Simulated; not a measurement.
# YSe, PBE: a self-consistent calculation at fixed positions

Program: an electronic-structure code (development build), plane waves with its own PAW datasets. The cell is a known structure type with other elements put in, then strained and with its atoms displaced. It was generated, and needn't be a real material.

## Input

Lengths are in Å, energies in eV and positions fractional. Keys for the starting density, mixing and convergence are left out.

```yaml
crystal:
  lattice:
    - [0.018322, 2.768319, 2.715103]
    - [2.834809, 0.036798, 2.696627]
    - [2.81192, 2.726954, 0.059687]
  atoms:
    - { symbol: "Y", position: [0.521826, 0.484213, 0.394256] }
    - { symbol: Se, position: [0.96933, 0.91489, 0.04406] }
kpoints:
  mp_grid: { grid: [6, 6, 6], shift: [0.0, 0.5, 0.0] }
magnetization:
  spin_polarized: false
scf:
  occupations: { method: fermi_dirac }
  lower_state_search: "off"
hamiltonian:
  pseudopotentials: { kind: paw }
  xc: pbe
basis:
  ecutwfc: 420
```

## Result

- Free energy: -9319.7501 eV per cell, -4659.8751 eV per atom (its zero depends on the PAW datasets)
- Energy extrapolated to zero smearing: -9319.7321 eV per cell
- Valence electrons: 27
- k-points at the start of the run: 108
- Spin: not polarised

Electrons near each atom are the smooth valence density's integral over a sphere (radii in Å: Y 1.40, Se 1.40). The spheres may overlap, only waves up to 11 Å⁻¹ are summed, and the values aren't ionic charges.

| Atom | Electrons |
|---|---|
| Y 1 | 9.31 |
| Se 2 | 15.53 |

Long-wave Fourier components of the smooth valence density, as its integral over the cell times exp(-iG·r), in electrons:

| h k l | d, Å | Re | Im |
|---|---|---|---|
| 1 1 1 | 3.207 | 5.66 | 1.62 |
| 1 0 0 | 3.179 | 5.54 | 2.97 |
| 0 1 0 | 3.147 | 4.13 | 5.22 |
| 0 0 1 | 3.113 | 6.41 | -6.53 |
| 0 1 1 | 2.814 | 13.7 | 6.09 |
| 1 0 1 | 2.728 | 14.3 | 1.51 |
| 1 1 0 | 2.675 | 12.1 | 6.52 |
| 1 -1 0 | 1.961 | 9.83 | -3.21 |
| 1 1 2 | 1.957 | 8.30 | 3.92 |
| 1 2 1 | 1.954 | 6.17 | 8.12 |
| 2 1 1 | 1.938 | 8.30 | 5.74 |
| 1 0 -1 | 1.924 | 8.51 | 1.55 |
| 0 1 -1 | 1.883 | 7.11 | 4.02 |
| 1 2 2 | 1.695 | 4.56 | 2.35 |

This state isn't known to be the ground state.
